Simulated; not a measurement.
# La2Fe2As2O2, PBE +U: a self-consistent calculation at fixed positions

Program: an electronic-structure code (development build), plane waves with its own PAW datasets. The cell matches entry 4107570 of the Crystallography Open Database, at 0.979 times its volume per atom.

## Input

Lengths are in Å, energies in eV and positions fractional. Keys for the starting density, mixing and convergence are left out.

```yaml
crystal:
  lattice:
    - [4.00645762, 0.0, 0.0]
    - [0.0, 4.00645762, 0.0]
    - [0.0, 0.0, 8.67835975]
  atoms:
    - { symbol: La, position: [0.25, 0.25, 0.14154] }
    - { symbol: La, position: [0.75, 0.75, 0.85846] }
    - { symbol: Fe, position: [0.75, 0.25, 0.5] }
    - { symbol: Fe, position: [0.25, 0.75, 0.5] }
    - { symbol: As, position: [0.25, 0.25, 0.6512] }
    - { symbol: As, position: [0.75, 0.75, 0.3488] }
    - { symbol: O, position: [0.75, 0.25, 0.0] }
    - { symbol: O, position: [0.25, 0.75, 0.0] }
kpoints:
  mp_grid: { grid: [5, 5, 2], shift: [0.0, 0.0, 0.0] }
magnetization:
  spin_polarized: true
scf:
  occupations: { method: cold, width: 0.0714 }
hamiltonian:
  pseudopotentials: { kind: paw }
  xc: pbe
  hubbard:
    projectors: all-electron-ortho-atomic
    sites: [{ species: Fe, l: d, u_eff: 1.69 }]
total_charge: -2
basis:
  ecutwfc: 420
```

## Result

- Free energy: -32288.0617 eV per cell, -4036.0077 eV per atom (its zero depends on the PAW datasets)
- Energy extrapolated to zero smearing: -32288.0611 eV per cell
- Valence electrons: 98
- k-points at the start of the run: 12
- Spin: collinear
- Total spin moment of the cell: about 5.5 μB

Electrons near each atom are the smooth valence density's integral over a sphere (radii in Å: La 1.40, Fe 1.40, As 1.40, O 0.95). The spheres may overlap, only waves up to 11 Å⁻¹ are summed, and the values aren't ionic charges. The spin moments are the program's own, from other spheres that don't overlap.

| Atom | Electrons | Spin moment, μB |
|---|---|---|
| La 1 | 8.49 | 0.02 |
| La 2 | 8.49 | 0.02 |
| Fe 3 | 15.93 | 2.55 |
| Fe 4 | 15.93 | 2.55 |
| As 5 | 14.57 | 0.01 |
| As 6 | 14.57 | 0.01 |
| O 7 | 5.79 | 0.01 |
| O 8 | 5.79 | 0.01 |

Long-wave Fourier components of the smooth valence density, as its integral over the cell times exp(-iG·r), in electrons:

| h k l | d, Å | Re | Im |
|---|---|---|---|
| 0 0 1 | 8.678 | -23.5 | 0.00 |
| 0 0 2 | 4.339 | 26.8 | 0.00 |
| 0 1 1 | 3.638 | 10.1 | 0.00 |
| 0 1 -1 | 3.638 | -10.1 | 0.00 |
| 1 0 1 | 3.638 | 10.1 | 0.00 |
| 1 0 -1 | 3.638 | -10.1 | 0.00 |
| 0 1 2 | 2.944 | -26.5 | 0.00 |
| 0 1 -2 | 2.944 | 26.5 | 0.00 |
| 1 0 2 | 2.944 | -26.5 | 0.00 |
| 1 0 -2 | 2.944 | 26.5 | 0.00 |
| 0 0 3 | 2.893 | -1.38 | 0.00 |
| 1 1 0 | 2.833 | 4.15 | 0.00 |
| 1 -1 0 | 2.833 | -4.15 | 0.00 |
| 1 1 1 | 2.693 | -6.39 | 0.00 |

This state isn't known to be the ground state.
